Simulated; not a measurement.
# IrO6Ba2Sr, PBE: a self-consistent calculation at fixed positions

Program: an electronic-structure code (development build), plane waves with its own PAW datasets. The cell is strained, with displaced atoms. It was generated, and needn't be a real material.

## Input

Lengths are in Å, energies in eV and positions fractional. Keys for the starting density, mixing and convergence are left out.

```yaml
crystal:
  lattice:
    - [5.784434, 0.217001, 0.02985]
    - [3.038977, 5.473896, 0.131857]
    - [2.936995, 1.989064, 4.906504]
  atoms:
    - { symbol: Ir, position: [0.489961, 0.491046, 0.515417] }
    - { symbol: O, position: [0.740818, 0.692223, 0.263354] }
    - { symbol: O, position: [0.312711, 0.724653, 0.702922] }
    - { symbol: O, position: [0.704275, 0.269801, 0.740788] }
    - { symbol: O, position: [0.282183, 0.28279, 0.729538] }
    - { symbol: O, position: [0.291828, 0.748383, 0.26074] }
    - { symbol: O, position: [0.724727, 0.269118, 0.302718] }
    - { symbol: Ba, position: [0.272528, 0.241445, 0.25081] }
    - { symbol: Ba, position: [0.766954, 0.741303, 0.749588] }
    - { symbol: Sr, position: [0.019272, 0.963791, 0.982476] }
kpoints:
  mp_grid: { grid: [4, 4, 4], shift: [0.0, 0.0, 0.0] }
magnetization:
  spin_polarized: false
scf:
  occupations: { method: fermi_dirac }
  lower_state_search: "off"
hamiltonian:
  pseudopotentials: { kind: paw }
  xc: pbe
basis:
  ecutwfc: 420
```

## Result

- Free energy: -30787.0581 eV per cell, -3078.7058 eV per atom (its zero depends on the PAW datasets)
- Energy extrapolated to zero smearing: -30786.9274 eV per cell
- Valence electrons: 83
- k-points at the start of the run: 36
- Spin: not polarised

Electrons near each atom are the smooth valence density's integral over a sphere (radii in Å: Ir 1.40, O 0.95, Ba 1.40, Sr 1.40). The spheres may overlap, only waves up to 11 Å⁻¹ are summed, and the values aren't ionic charges.

| Atom | Electrons |
|---|---|
| Ir 1 | 17.84 |
| O 2 | 5.73 |
| O 3 | 5.75 |
| O 4 | 5.82 |
| O 5 | 5.82 |
| O 6 | 5.75 |
| O 7 | 5.68 |
| Ba 8 | 7.36 |
| Ba 9 | 7.36 |
| Sr 10 | 8.38 |

Long-wave Fourier components of the smooth valence density, as its integral over the cell times exp(-iG·r), in electrons:

| h k l | d, Å | Re | Im |
|---|---|---|---|
| 0 1 0 | 4.959 | -11.7 | 0.69 |
| 1 1 1 | 4.954 | -14.3 | 1.52 |
| 0 0 1 | 4.849 | -11.4 | 1.99 |
| 1 0 0 | 4.711 | -13.6 | -1.16 |
| 0 1 1 | 4.397 | 19.0 | 1.48 |
| 1 1 0 | 4.201 | 18.9 | 1.36 |
| 1 0 1 | 4.062 | 18.8 | -1.15 |
| 1 2 1 | 3.128 | 14.4 | 1.83 |
| 1 1 2 | 3.017 | 13.3 | 2.32 |
| 1 0 -1 | 2.955 | 13.1 | 1.38 |
| 0 1 -1 | 2.953 | 12.3 | 2.68 |
| 1 -1 0 | 2.952 | 12.5 | -3.50 |
| 2 1 1 | 2.888 | 12.9 | -1.40 |
| 1 2 2 | 2.674 | -6.40 | 1.50 |

This state isn't known to be the ground state.
